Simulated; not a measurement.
# Mo2Br6, LDA: a self-consistent calculation at fixed positions

Program: an electronic-structure code (development build), plane waves with its own PAW datasets. The cell is a known structure type with other elements put in, at an estimated volume. It was generated, and needn't be a real material.

## Input

Lengths are in Å, energies in eV and positions fractional. Keys for the starting density, mixing and convergence are left out.

```yaml
crystal:
  lattice:
    - [3.19217268, 5.10632346, 0.0]
    - [3.19217268, -5.10632346, 0.0]
    - [4.32930269, 0.0, -6.27568991]
  atoms:
    - { symbol: Mo, position: [0.1417, 0.8583, 0.0] }
    - { symbol: Mo, position: [0.8583, 0.1417, 0.0] }
    - { symbol: Br, position: [0.672, 0.332, 0.777] }
    - { symbol: Br, position: [0.668, 0.328, 0.223] }
    - { symbol: Br, position: [0.328, 0.668, 0.223] }
    - { symbol: Br, position: [0.332, 0.672, 0.777] }
    - { symbol: Br, position: [0.008, 0.008, 0.726] }
    - { symbol: Br, position: [0.992, 0.992, 0.274] }
kpoints:
  mp_grid: { grid: [4, 4, 3], shift: [0.0, 0.0, 0.5] }
magnetization:
  spin_polarized: false
scf:
  occupations: { method: gaussian, width: 0.0658 }
  lower_state_search: "off"
hamiltonian:
  pseudopotentials: { kind: paw }
  xc: lda
basis:
  ecutwfc: 420
```

## Result

- Free energy: -25852.5176 eV per cell, -3231.5647 eV per atom (its zero depends on the PAW datasets)
- Energy extrapolated to zero smearing: -25852.5155 eV per cell
- Valence electrons: 70
- k-points at the start of the run: 17
- Spin: not polarised

Electrons near each atom are the smooth valence density's integral over a sphere (radii in Å: Mo 1.40, Br 1.40). The spheres may overlap, only waves up to 11 Å⁻¹ are summed, and the values aren't ionic charges.

| Atom | Electrons |
|---|---|
| Mo 1 | 12.57 |
| Mo 2 | 12.57 |
| Br 3 | 6.11 |
| Br 4 | 6.11 |
| Br 5 | 6.11 |
| Br 6 | 6.11 |
| Br 7 | 6.14 |
| Br 8 | 6.14 |

Long-wave Fourier components of the smooth valence density, as the integral over the cell of the density times exp(-iG·r), in electrons:

| h k l | d, Å | Re | Im |
|---|---|---|---|
| 0 0 1 | 6.276 | 26.0 | 0.00 |
| 0 1 1 | 5.216 | 11.2 | 0.00 |
| 1 0 1 | 5.216 | 11.2 | 0.00 |
| 1 -1 0 | 5.106 | -5.33 | 0.00 |
| 0 1 0 | 4.673 | 13.6 | 0.00 |
| 1 0 0 | 4.673 | 13.6 | 0.00 |
| 1 -1 -1 | 3.961 | -6.55 | 0.00 |
| 1 -1 1 | 3.961 | -6.55 | 0.00 |
| 0 1 2 | 3.569 | 10.7 | 0.00 |
| 1 0 2 | 3.569 | 10.7 | 0.00 |
| 1 1 1 | 3.141 | 18.2 | 0.00 |
| 0 0 2 | 3.138 | -1.29 | 0.00 |
| 1 0 -1 | 3.077 | 7.84 | 0.00 |
| 0 1 -1 | 3.077 | 7.84 | 0.00 |

This state isn't known to be the ground state.
